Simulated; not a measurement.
# SnB2O6Cd, r2SCAN: a self-consistent calculation at fixed positions

Program: an electronic-structure code (development build), plane waves with its own PAW datasets. The cell is a known structure type with other elements put in, at an estimated volume, with no exact symmetry. It was generated, and needn't be a real material.

## Input

Lengths are in Å, energies in eV and positions fractional. Keys for the starting density, mixing and convergence are left out.

```yaml
crystal:
  lattice:
    - [2.38413859, 4.14401891, -0.02608558]
    - [-2.34043858, 4.11878865, -0.02873351]
    - [-2.35220549, 1.33105287, 4.93501697]
  atoms:
    - { symbol: Sn, position: [0.499018, 0.997285, 0.498939] }
    - { symbol: B, position: [0.267499, 0.458267, 0.814279] }
    - { symbol: B, position: [0.727873, 0.540447, 0.190524] }
    - { symbol: O, position: [0.527001, 0.236105, 0.737614] }
    - { symbol: O, position: [0.230412, 0.781143, 0.736781] }
    - { symbol: O, position: [0.974853, 0.495982, 0.735079] }
    - { symbol: O, position: [0.478825, 0.76, 0.266123] }
    - { symbol: O, position: [0.759445, 0.212448, 0.264186] }
    - { symbol: O, position: [0.025258, 0.497144, 0.263732] }
    - { symbol: Cd, position: [0.00438, 0.00276, 0.002806] }
kpoints:
  mp_grid: { grid: [5, 5, 4], shift: [0.0, 0.0, 0.5] }
magnetization:
  spin_polarized: false
scf:
  occupations: { method: fermi_dirac }
  lower_state_search: "off"
hamiltonian:
  pseudopotentials: { kind: paw }
  xc: r2scan
basis:
  ecutwfc: 500
```

## Result

- Free energy: -18033.5621 eV per cell, -1803.3562 eV per atom (its zero depends on the PAW datasets)
- Energy extrapolated to zero smearing: -18033.5621 eV per cell
- Valence electrons: 76
- k-points at the start of the run: 50
- Spin: not polarised

Electrons near each atom are the smooth valence density's integral over a sphere (radii in Å: Sn 1.40, B 1.15, O 0.95, Cd 1.40). The spheres may overlap, only waves up to 11 Å⁻¹ are summed, and the values aren't ionic charges.

| Atom | Electrons |
|---|---|
| Sn 1 | 12.33 |
| B 2 | 5.65 |
| B 3 | 5.62 |
| O 4 | 5.94 |
| O 5 | 5.98 |
| O 6 | 5.96 |
| O 7 | 5.99 |
| O 8 | 5.96 |
| O 9 | 5.95 |
| Cd 10 | 19.13 |

Long-wave Fourier components of the smooth valence density, as its integral over the cell times exp(-iG·r), in electrons:

| h k l | d, Å | Re | Im |
|---|---|---|---|
| 0 0 1 | 4.945 | 4.61 | -0.36 |
| 1 1 0 | 3.993 | 6.42 | -0.61 |
| 1 0 0 | 3.964 | 6.55 | -0.28 |
| 0 1 1 | 3.929 | 6.49 | -0.91 |
| 1 0 -1 | 3.610 | 14.4 | -0.60 |
| 1 1 1 | 3.589 | 14.1 | -0.41 |
| 0 1 0 | 3.588 | 14.1 | -0.28 |
| 1 1 -1 | 2.778 | 28.2 | -0.23 |
| 1 0 1 | 2.749 | 27.7 | -0.22 |
| 0 1 2 | 2.735 | 27.6 | -0.24 |
| 0 0 2 | 2.473 | -6.06 | -0.11 |
| 1 0 -2 | 2.414 | 4.22 | 0.22 |
| 0 1 -1 | 2.409 | 4.34 | -0.08 |
| 1 1 2 | 2.395 | 4.33 | -1.30 |

This state isn't known to be the ground state.
